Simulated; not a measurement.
# Ca6Os2C8, r2SCAN: a self-consistent calculation at fixed positions

Program: an electronic-structure code (development build), plane waves with its own PAW datasets. The cell is a known structure type with other elements put in, then strained and with its atoms displaced. It was generated, and needn't be a real material.

## Input

Lengths are in Å, energies in eV and positions fractional. Keys for the starting density, mixing and convergence are left out.

```yaml
crystal:
  lattice:
    - [0.040773, 4.675354, 0.080782]
    - [6.733654, -2.279525, -0.055086]
    - [1.840601, -0.09997, -6.679593]
  atoms:
    - { symbol: Ca, position: [0.509529, 0.997503, 0.001534] }
    - { symbol: Ca, position: [0.495156, 0.996745, 0.506477] }
    - { symbol: Ca, position: [0.18876, 0.381301, 0.903874] }
    - { symbol: Ca, position: [0.811101, 0.618881, 0.098613] }
    - { symbol: Ca, position: [0.192854, 0.380014, 0.404611] }
    - { symbol: Ca, position: [0.808596, 0.613366, 0.599781] }
    - { symbol: Os, position: [0.989445, 0.001105, 0.73574] }
    - { symbol: Os, position: [0.000746, 0.003352, 0.264226] }
    - { symbol: C, position: [0.798145, 0.264024, 0.679363] }
    - { symbol: C, position: [0.528733, 0.743864, 0.316434] }
    - { symbol: C, position: [0.211452, 0.746596, 0.315321] }
    - { symbol: C, position: [0.471712, 0.251733, 0.682443] }
    - { symbol: C, position: [0.528604, 0.744021, 0.816017] }
    - { symbol: C, position: [0.790904, 0.254324, 0.185931] }
    - { symbol: C, position: [0.479293, 0.254764, 0.185083] }
    - { symbol: C, position: [0.203569, 0.738324, 0.82237] }
kpoints:
  mp_grid: { grid: [4, 3, 3], shift: [0.0, 0.0, 0.0] }
magnetization:
  spin_polarized: false
scf:
  occupations: { method: fermi_dirac }
  lower_state_search: "off"
hamiltonian:
  pseudopotentials: { kind: paw }
  xc: r2scan
basis:
  ecutwfc: 500
```

## Result

- Free energy: -35734.9214 eV per cell, -2233.4326 eV per atom (its zero depends on the PAW datasets)
- Energy extrapolated to zero smearing: -35734.7751 eV per cell
- Valence electrons: 124
- k-points at the start of the run: 19
- Spin: not polarised

Electrons near each atom are the smooth valence density's integral over a sphere (radii in Å: Ca 1.40, Os 1.40, C 1.06). The spheres may overlap, only waves up to 11 Å⁻¹ are summed, and the values aren't ionic charges.

| Atom | Electrons |
|---|---|
| Ca 1 | 8.87 |
| Ca 2 | 8.97 |
| Ca 3 | 8.78 |
| Ca 4 | 8.78 |
| Ca 5 | 8.81 |
| Ca 6 | 8.81 |
| Os 7 | 14.87 |
| Os 8 | 14.87 |
| C 9 | 3.96 |
| C 10 | 3.94 |
| C 11 | 3.95 |
| C 12 | 3.93 |
| C 13 | 3.93 |
| C 14 | 4.02 |
| C 15 | 3.98 |
| C 16 | 3.92 |

Long-wave Fourier components of the smooth valence density, as its integral over the cell times exp(-iG·r), in electrons:

| h k l | d, Å | Re | Im |
|---|---|---|---|
| 0 0 1 | 6.673 | -2.60 | 0.23 |
| 0 1 0 | 6.506 | 18.9 | -0.33 |
| 0 1 1 | 5.445 | -2.44 | 0.33 |
| 1 0 0 | 4.434 | 11.5 | 1.09 |
| 1 -1 0 | 4.362 | 10.4 | 1.40 |
| 0 1 -1 | 4.136 | -1.93 | 0.71 |
| 1 -1 -1 | 3.874 | -1.49 | 0.82 |
| 1 0 1 | 3.797 | -2.45 | 0.56 |
| 1 0 -1 | 3.598 | -0.93 | 0.38 |
| 1 -1 1 | 3.462 | -2.54 | 0.26 |
| 0 1 2 | 3.357 | -13.1 | -0.22 |
| 0 0 2 | 3.336 | -13.0 | -0.73 |
| 0 2 1 | 3.292 | -2.28 | 0.34 |
| 0 2 0 | 3.253 | 13.8 | -0.16 |

This state isn't known to be the ground state.
